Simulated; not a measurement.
# Bi2Pb3Sn2S4, r2SCAN: a self-consistent calculation at fixed positions

Program: an electronic-structure code (development build), plane waves with its own PAW datasets. The cell is a known structure type with other elements put in, then strained and with its atoms displaced. It was generated, and needn't be a real material.

## Input

Lengths are in Å, energies in eV and positions fractional. Keys for the starting density, mixing and convergence are left out.

```yaml
crystal:
  lattice:
    - [4.078111, 0.025948, -0.017637]
    - [-2.016584, 3.622715, 0.177429]
    - [-2.116273, 2.134035, 20.188547]
  atoms:
    - { symbol: Bi, position: [0.090108, 0.019824, 0.148751] }
    - { symbol: Bi, position: [0.94989, 0.033399, 0.839619] }
    - { symbol: Pb, position: [0.825031, 0.208013, 0.329689] }
    - { symbol: Pb, position: [0.165231, 0.757548, 0.664324] }
    - { symbol: Pb, position: [0.514543, 0.498126, 0.502] }
    - { symbol: Sn, position: [0.659633, 0.317904, 0.073466] }
    - { symbol: Sn, position: [0.319052, 0.679178, 0.921638] }
    - { symbol: S, position: [0.444654, 0.648571, 0.26195] }
    - { symbol: S, position: [0.568073, 0.489351, 0.75377] }
    - { symbol: S, position: [0.176017, 0.949152, 0.417195] }
    - { symbol: S, position: [0.900633, 0.141004, 0.572622] }
kpoints:
  mp_grid: { grid: [5, 5, 1], shift: [0.0, 0.5, 0.5] }
magnetization:
  spin_polarized: false
scf:
  occupations: { method: fermi_dirac }
  lower_state_search: "off"
hamiltonian:
  pseudopotentials: { kind: paw }
  xc: r2scan
basis:
  ecutwfc: 500
```

## Result

- Free energy: -76285.6937 eV per cell, -6935.0631 eV per atom (its zero depends on the PAW datasets)
- Energy extrapolated to zero smearing: -76285.6159 eV per cell
- Valence electrons: 124
- k-points at the start of the run: 13
- Spin: not polarised

Electrons near each atom are the smooth valence density's integral over a sphere (radii in Å: Bi 1.40, Pb 1.40, Sn 1.40, S 1.32). The spheres may overlap, only waves up to 11 Å⁻¹ are summed, and the values aren't ionic charges.

| Atom | Electrons |
|---|---|
| Bi 1 | 12.93 |
| Bi 2 | 12.86 |
| Pb 3 | 11.99 |
| Pb 4 | 11.90 |
| Pb 5 | 11.95 |
| Sn 6 | 12.30 |
| Sn 7 | 12.22 |
| S 8 | 5.27 |
| S 9 | 5.27 |
| S 10 | 5.33 |
| S 11 | 5.37 |

Long-wave Fourier components of the smooth valence density, as its integral over the cell times exp(-iG·r), in electrons:

| h k l | d, Å | Re | Im |
|---|---|---|---|
| 0 0 1 | 20.058 | 3.01 | 0.56 |
| 0 0 2 | 10.029 | 0.07 | 0.45 |
| 0 0 3 | 6.686 | -9.85 | -1.01 |
| 0 0 4 | 5.014 | -18.4 | -6.40 |
| 0 0 5 | 4.012 | -26.1 | 0.29 |
| 0 1 1 | 3.638 | -11.3 | -4.75 |
| 0 1 0 | 3.597 | 4.41 | -2.03 |
| 1 0 0 | 3.576 | 5.46 | -2.43 |
| 0 1 2 | 3.562 | -14.6 | -1.06 |
| 1 -1 -1 | 3.539 | 0.19 | -1.30 |
| 1 0 -1 | 3.534 | -6.95 | -3.84 |
| 1 0 1 | 3.507 | 11.6 | 0.74 |
| 1 -1 0 | 3.488 | 4.84 | 1.81 |
| 1 -1 -2 | 3.482 | 23.5 | -4.06 |

This state isn't known to be the ground state.
